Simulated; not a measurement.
# Rb4Pt2Cl8, a composed functional: a self-consistent calculation at fixed positions

Program: an electronic-structure code (development build), plane waves with its own PAW datasets. The cell is a slab in vacuum. It was generated, and needn't be a real material.

## Input

Lengths are in Å, energies in eV and positions fractional. Keys for the starting density, mixing and convergence are left out.

```yaml
crystal:
  lattice:
    - [7.041143, 0.0, 0.0]
    - [-0.084228, -9.809176, 0.0]
    - [0.0, 0.0, 23.02208261]
  atoms:
    - { symbol: Rb, position: [0.502137, 0.771441, 0.60884252] }
    - { symbol: Rb, position: [0.516107, 0.253879, 0.63078927] }
    - { symbol: Rb, position: [0.972021, 0.247993, 0.46725575] }
    - { symbol: Rb, position: [0.040238, 0.786389, 0.46877302] }
    - { symbol: Pt, position: [0.100202, 0.990485, 0.627426] }
    - { symbol: Pt, position: [0.046561, 0.502041, 0.61889813] }
    - { symbol: Cl, position: [0.244137, 0.02438, 0.37905627] }
    - { symbol: Cl, position: [0.780521, 0.485118, 0.5537879] }
    - { symbol: Cl, position: [0.797499, 0.02103, 0.55430785] }
    - { symbol: Cl, position: [0.232436, 0.496746, 0.3771356] }
    - { symbol: Cl, position: [0.241623, 0.021157, 0.54806357] }
    - { symbol: Cl, position: [0.781814, 0.5376, 0.36921073] }
    - { symbol: Cl, position: [0.804025, 0.018533, 0.40102326] }
    - { symbol: Cl, position: [0.267574, 0.461293, 0.5488592] }
kpoints:
  mp_grid: { grid: [3, 2, 1], shift: [0.0, 0.0, 0.0] }
magnetization:
  spin_polarized: false
scf:
  occupations: { method: fermi_dirac }
  lower_state_search: "off"
hamiltonian:
  pseudopotentials: { kind: paw }
  xc:
    exchange: { pbe: { weight: 1.0, kappa: 0.876, mu: 0.1281 } }
    correlation: { pbe: { weight: 1.0, beta: 0.0769 } }
efield:
  axis: 3
  dipole_correction: true
basis:
  ecutwfc: 420
```

## Result

- Free energy: -46051.9549 eV per cell, -3289.4254 eV per atom (its zero depends on the PAW datasets)
- Energy extrapolated to zero smearing: -46051.6668 eV per cell
- Valence electrons: 128
- k-points at the start of the run: 4
- Spin: not polarised

Electrons near each atom are the smooth valence density's integral over a sphere (radii in Å: Rb 1.40, Pt 1.40, Cl 1.28). The spheres may overlap, only waves up to 11 Å⁻¹ are summed, and the values aren't ionic charges.

| Atom | Electrons |
|---|---|
| Rb 1 | 7.43 |
| Rb 2 | 7.43 |
| Rb 3 | 7.46 |
| Rb 4 | 7.44 |
| Pt 5 | 16.95 |
| Pt 6 | 16.83 |
| Cl 7 | 5.95 |
| Cl 8 | 6.16 |
| Cl 9 | 6.13 |
| Cl 10 | 5.93 |
| Cl 11 | 6.39 |
| Cl 12 | 5.92 |
| Cl 13 | 6.01 |
| Cl 14 | 6.21 |

Long-wave Fourier components of the smooth valence density, as its integral over the cell times exp(-iG·r), in electrons:

| h k l | d, Å | Re | Im |
|---|---|---|---|
| 0 0 1 | 23.022 | -102 | 23.1 |
| 0 0 2 | 11.511 | 40.9 | -34.2 |
| 0 1 0 | 9.809 | 3.07 | -3.44 |
| 0 1 1 | 9.024 | -2.07 | 4.63 |
| 0 1 -1 | 9.024 | -4.05 | 1.00 |
| 0 0 3 | 7.674 | 20.4 | 28.7 |
| 0 1 2 | 7.466 | 2.12 | -2.02 |
| 0 1 -2 | 7.466 | 3.66 | -1.09 |
| 1 0 0 | 7.041 | 35.7 | -14.9 |
| 1 0 1 | 6.733 | -21.2 | 15.8 |
| 1 0 -1 | 6.733 | -38.1 | 5.05 |
| 0 1 3 | 6.044 | -2.82 | -3.12 |
| 0 1 -3 | 6.044 | -1.83 | 4.84 |
| 1 0 2 | 6.006 | 3.33 | -6.50 |

This state isn't known to be the ground state.
